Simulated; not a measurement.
# CrMg2Cl6, PBE +U: a self-consistent calculation at fixed positions

Program: an electronic-structure code (development build), plane waves with its own PAW datasets. The cell is a known structure type with other elements put in, at an estimated volume. It was generated, and needn't be a real material.

## Input

Lengths are in Å, energies in eV and positions fractional. Keys for the starting density, mixing and convergence are left out.

```yaml
crystal:
  lattice:
    - [0.0, 4.52509597, 4.52509597]
    - [4.52509597, 0.0, 4.52509597]
    - [4.52509597, 4.52509597, 0.0]
  atoms:
    - { symbol: Cr, position: [0.5, 0.5, 0.5], spin: -0.49 }
    - { symbol: Mg, position: [0.75, 0.75, 0.75] }
    - { symbol: Mg, position: [0.25, 0.25, 0.25] }
    - { symbol: Cl, position: [0.25833, 0.74167, 0.74167] }
    - { symbol: Cl, position: [0.74167, 0.25833, 0.74167] }
    - { symbol: Cl, position: [0.74167, 0.25833, 0.25833] }
    - { symbol: Cl, position: [0.25833, 0.74167, 0.25833] }
    - { symbol: Cl, position: [0.74167, 0.74167, 0.25833] }
    - { symbol: Cl, position: [0.25833, 0.25833, 0.74167] }
kpoints:
  mp_grid: { grid: [4, 4, 4], shift: [0.0, 0.0, 0.0] }
magnetization:
  spin_polarized: true
scf:
  occupations: { method: fermi_dirac }
  lower_state_search: "off"
hamiltonian:
  pseudopotentials: { kind: paw }
  xc: pbe
  hubbard:
    projectors: all-electron-ortho-atomic
    sites: [{ species: Cr, l: d, u_eff: 2.68 }]
basis:
  ecutwfc: 420
```

## Result

- Free energy: -13708.7116 eV per cell, -1523.1902 eV per atom (its zero depends on the PAW datasets)
- Valence electrons: 76
- Spin: collinear
- Total spin moment of the cell: about -2.9 μB

Electrons near each atom are the smooth valence density's integral over a sphere (radii in Å: Cr 1.40, Mg 1.40, Cl 1.28). The spheres may overlap, only waves up to 11 Å⁻¹ are summed, and the values aren't ionic charges. The spin moments are the program's own, from other spheres that don't overlap.

| Atom | Electrons | Spin moment, μB |
|---|---|---|
| Cr 1 | 14.31 | -2.48 |
| Mg 2 | 8.46 | -0.01 |
| Mg 3 | 8.46 | -0.01 |
| Cl 4 | 6.31 | 0.01 |
| Cl 5 | 6.31 | 0.01 |
| Cl 6 | 6.31 | 0.01 |
| Cl 7 | 6.31 | 0.01 |
| Cl 8 | 6.31 | 0.01 |
| Cl 9 | 6.31 | 0.01 |

Eigenvalues of the Hubbard occupation matrices (spin up; spin down):

- Cr 1 3d: 0.11 0.11 0.11 0.31 0.31; 0.42 0.42 0.98 0.98 0.98

Long-wave Fourier components of the smooth valence density, as its integral over the cell times exp(-iG·r), in electrons:

| h k l | d, Å | Re | Im |
|---|---|---|---|
| 0 0 1 | 5.225 | -13.7 | 0.00 |
| 0 1 0 | 5.225 | -13.7 | 0.00 |
| 1 0 0 | 5.225 | -13.7 | 0.00 |
| 1 1 1 | 5.225 | -13.7 | 0.00 |
| 0 1 1 | 4.525 | 5.74 | 0.00 |
| 1 0 1 | 4.525 | 5.74 | 0.00 |
| 1 1 0 | 4.525 | 5.74 | 0.00 |
| 0 1 -1 | 3.200 | 16.3 | 0.00 |
| 1 0 -1 | 3.200 | 16.3 | 0.00 |
| 1 1 2 | 3.200 | 16.3 | 0.00 |
| 1 -1 0 | 3.200 | 16.3 | 0.00 |
| 1 2 1 | 3.200 | 16.3 | 0.00 |
| 2 1 1 | 3.200 | 16.3 | 0.00 |
| 0 1 2 | 2.729 | -8.44 | 0.00 |

This state isn't known to be the ground state.
